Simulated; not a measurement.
# Al3Y3Ge2Ni, a composed functional: a self-consistent calculation at fixed positions

Program: an electronic-structure code (development build), plane waves with its own PAW datasets. The cell is strained, with displaced atoms. It was generated, and needn't be a real material.

## Input

Lengths are in Å, energies in eV and positions fractional. Keys for the starting density, mixing and convergence are left out.

```yaml
crystal:
  lattice:
    - [7.109603, -0.005841, 0.033886]
    - [-0.005841, 7.177461, -0.001899]
    - [0.020271, -0.001136, 4.307479]
  atoms:
    - { symbol: Al, position: [0.253506, 0.001636, 0.462708] }
    - { symbol: Al, position: [0.748371, 0.798477, 0.517747] }
    - { symbol: Al, position: [0.967036, 0.222552, 0.453054] }
    - { symbol: "Y", position: [0.641464, 0.98342, 0.968091] }
    - { symbol: "Y", position: [0.417371, 0.439824, 0.989506] }
    - { symbol: "Y", position: [0.02894, 0.552403, 0.999248] }
    - { symbol: Ge, position: [0.321658, 0.664976, 0.496115] }
    - { symbol: Ge, position: [0.669921, 0.342683, 0.493453] }
    - { symbol: Ni, position: [0.999491, 0.981957, 0.022796] }
kpoints:
  mp_grid: { grid: [3, 3, 4], shift: [0.5, 0.5, 0.5] }
magnetization:
  spin_polarized: false
scf:
  occupations: { method: fermi_dirac }
  lower_state_search: "off"
hamiltonian:
  pseudopotentials: { kind: paw }
  xc: { exchange: rpw86, correlation: none }
basis:
  ecutwfc: 420
```

## Result

- Free energy: -27502.3556 eV per cell, -3055.8173 eV per atom (its zero depends on the PAW datasets)
- Energy extrapolated to zero smearing: -27502.2312 eV per cell
- Valence electrons: 88
- k-points at the start of the run: 18
- Spin: not polarised

Electrons near each atom are the smooth valence density's integral over a sphere (radii in Å: Al 1.40, Y 1.40, Ge 1.40, Ni 1.38). The spheres may overlap, only waves up to 11 Å⁻¹ are summed, and the values aren't ionic charges.

| Atom | Electrons |
|---|---|
| Al 1 | 2.00 |
| Al 2 | 2.09 |
| Al 3 | 2.19 |
| Y 4 | 9.04 |
| Y 5 | 8.97 |
| Y 6 | 8.88 |
| Ge 7 | 13.09 |
| Ge 8 | 13.04 |
| Ni 9 | 17.46 |

Long-wave Fourier components of the smooth valence density, as its integral over the cell times exp(-iG·r), in electrons:

| h k l | d, Å | Re | Im |
|---|---|---|---|
| 0 1 0 | 7.178 | -1.63 | 2.75 |
| 1 0 0 | 7.109 | 2.51 | 1.21 |
| 1 -1 0 | 5.055 | 1.02 | 4.94 |
| 1 1 0 | 5.047 | 31.5 | 15.1 |
| 0 0 1 | 4.307 | 10.0 | -1.60 |
| 1 0 1 | 3.700 | 19.6 | -2.54 |
| 0 1 -1 | 3.694 | 19.2 | 2.98 |
| 0 1 1 | 3.692 | 18.5 | 0.70 |
| 1 0 -1 | 3.669 | 21.4 | 3.96 |
| 0 2 0 | 3.589 | 19.9 | 5.74 |
| 2 0 0 | 3.555 | 8.87 | -3.14 |
| 1 -1 1 | 3.290 | 19.4 | 1.52 |
| 1 1 1 | 3.287 | -12.6 | 10.6 |
| 1 -1 -1 | 3.267 | 22.1 | 5.19 |

This state isn't known to be the ground state.
